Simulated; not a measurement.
# Ca4Au4Br2, PBE: a self-consistent calculation at fixed positions

Program: an electronic-structure code (development build), plane waves with its own PAW datasets. The cell is a known structure type with other elements put in, at an estimated volume. It was generated, and needn't be a real material.

## Input

Lengths are in Å, energies in eV and positions fractional. Keys for the starting density, mixing and convergence are left out.

```yaml
crystal:
  lattice:
    - [7.940956, 0.0, 0.0]
    - [0.0, 7.940956, 0.0]
    - [0.0, 0.0, 3.779216]
  atoms:
    - { symbol: Ca, position: [0.1733, 0.6733, 0.5] }
    - { symbol: Ca, position: [0.3267, 0.1733, 0.5] }
    - { symbol: Ca, position: [0.8267, 0.3267, 0.5] }
    - { symbol: Ca, position: [0.6733, 0.8267, 0.5] }
    - { symbol: Au, position: [0.62284, 0.12284, 0.0] }
    - { symbol: Au, position: [0.87716, 0.62284, 0.0] }
    - { symbol: Au, position: [0.37716, 0.87716, 0.0] }
    - { symbol: Au, position: [0.12284, 0.37716, 0.0] }
    - { symbol: Br, position: [0.0, 0.0, 0.0] }
    - { symbol: Br, position: [0.5, 0.5, 0.0] }
kpoints:
  mp_grid: { grid: [3, 3, 5], shift: [0.5, 0.5, 0.0] }
magnetization:
  spin_polarized: false
scf:
  occupations: { method: fermi_dirac }
  lower_state_search: "off"
hamiltonian:
  pseudopotentials: { kind: paw }
  xc: pbe
basis:
  ecutwfc: 420
```

## Result

- Free energy: -65439.8140 eV per cell, -6543.9814 eV per atom (its zero depends on the PAW datasets)
- Energy extrapolated to zero smearing: -65439.7739 eV per cell
- Valence electrons: 130
- k-points at the start of the run: 9
- Spin: not polarised

Electrons near each atom are the smooth valence density's integral over a sphere (radii in Å: Ca 1.40, Au 1.40, Br 1.40). The spheres may overlap, only waves up to 11 Å⁻¹ are summed, and the values aren't ionic charges.

| Atom | Electrons |
|---|---|
| Ca 1 | 8.46 |
| Ca 2 | 8.46 |
| Ca 3 | 8.46 |
| Ca 4 | 8.46 |
| Au 5 | 17.92 |
| Au 6 | 17.92 |
| Au 7 | 17.92 |
| Au 8 | 17.92 |
| Br 9 | 6.04 |
| Br 10 | 6.04 |

Long-wave Fourier components of the smooth valence density, as its integral over the cell times exp(-iG·r), in electrons:

| h k l | d, Å | Re | Im |
|---|---|---|---|
| 1 1 0 | 5.615 | -29.9 | 0.00 |
| 1 -1 0 | 5.615 | -29.9 | 0.00 |
| 0 2 0 | 3.970 | -5.52 | 0.00 |
| 2 0 0 | 3.970 | -5.52 | 0.00 |
| 0 0 1 | 3.779 | 37.2 | 0.00 |
| 1 2 0 | 3.551 | 18.9 | 0.00 |
| 1 -2 0 | 3.551 | -18.9 | 0.00 |
| 2 1 0 | 3.551 | -18.9 | 0.00 |
| 2 -1 0 | 3.551 | 18.9 | 0.00 |
| 1 1 1 | 3.135 | -13.7 | 0.00 |
| 1 1 -1 | 3.135 | -13.7 | 0.00 |
| 1 -1 1 | 3.135 | -13.7 | 0.00 |
| 1 -1 -1 | 3.135 | -13.7 | 0.00 |
| 2 2 0 | 2.808 | 12.2 | 0.00 |

This state isn't known to be the ground state.
